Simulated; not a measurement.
# Pt3Ti3Ge3, a composed functional: a self-consistent calculation at fixed positions

Program: an electronic-structure code (development build), plane waves with its own PAW datasets. The cell is a known structure type with other elements put in, at an estimated volume. It was generated, and needn't be a real material.

## Input

Lengths are in Å, energies in eV and positions fractional. Keys for the starting density, mixing and convergence are left out.

```yaml
crystal:
  lattice:
    - [6.570765, 0.0, 0.0]
    - [-3.285382, 5.690453, 0.0]
    - [0.0, 0.0, 3.681738]
  atoms:
    - { symbol: Pt, position: [0.2585, 0.0, 0.5] }
    - { symbol: Pt, position: [0.7415, 0.7415, 0.5] }
    - { symbol: Pt, position: [0.0, 0.2585, 0.5] }
    - { symbol: Ti, position: [0.5863, 0.0, 0.0] }
    - { symbol: Ti, position: [0.4137, 0.4137, 0.0] }
    - { symbol: Ti, position: [0.0, 0.5863, 0.0] }
    - { symbol: Ge, position: [0.33333, 0.66667, 0.5] }
    - { symbol: Ge, position: [0.66667, 0.33333, 0.5] }
    - { symbol: Ge, position: [0.0, 0.0, 0.0] }
kpoints:
  mp_grid: { grid: [2, 2, 4], shift: [0, 0, 0] }
magnetization:
  spin_polarized: false
scf:
  occupations: { method: fermi_dirac }
hamiltonian:
  pseudopotentials: { kind: paw }
  xc: { exchange: pbesol, correlation: pbesol, exx: { coeff: 0.305 } }
basis:
  ecutwfc: 420
```

## Result

The hybrid ran on the mesh above. Its free energy and density were then corrected to a 3×3×5 mesh, by adding the change that a PBEsol run showed between the two meshes.

- Free energy: -57553.0151 eV per cell, -6394.7795 eV per atom (its zero depends on the PAW datasets)
- Valence electrons: 132
- k-points at the start of the run: 6
- Spin: not polarised

Electrons near each atom are the smooth valence density's integral over a sphere (radii in Å: Pt 1.40, Ti 1.40, Ge 1.40). The spheres may overlap, only waves up to 11 Å⁻¹ are summed, and the values aren't ionic charges.

| Atom | Electrons |
|---|---|
| Pt 1 | 17.34 |
| Pt 2 | 17.34 |
| Pt 3 | 17.34 |
| Ti 4 | 10.79 |
| Ti 5 | 10.79 |
| Ti 6 | 10.79 |
| Ge 7 | 13.56 |
| Ge 8 | 13.56 |
| Ge 9 | 13.64 |

Long-wave Fourier components of the smooth valence density, as the integral over the cell of the density times exp(-iG·r), in electrons:

| h k l | d, Å | Re | Im |
|---|---|---|---|
| 0 1 0 | 5.691 | 6.57 | 0.00 |
| 1 0 0 | 5.691 | 6.57 | 0.00 |
| 1 -1 0 | 5.691 | 6.57 | 0.00 |
| 0 0 1 | 3.682 | -24.0 | 0.00 |
| 1 -2 0 | 3.285 | 7.92 | -10.1 |
| 1 1 0 | 3.285 | 7.92 | -10.1 |
| 2 -1 0 | 3.285 | 7.92 | 10.1 |
| 0 1 1 | 3.091 | 4.48 | 0.00 |
| 0 1 -1 | 3.091 | 4.48 | 0.00 |
| 1 0 1 | 3.091 | 4.48 | 0.00 |
| 1 0 -1 | 3.091 | 4.48 | 0.00 |
| 1 -1 1 | 3.091 | 4.48 | 0.00 |
| 1 -1 -1 | 3.091 | 4.48 | 0.00 |
| 0 2 0 | 2.845 | 2.96 | 0.00 |

This state isn't known to be the ground state.
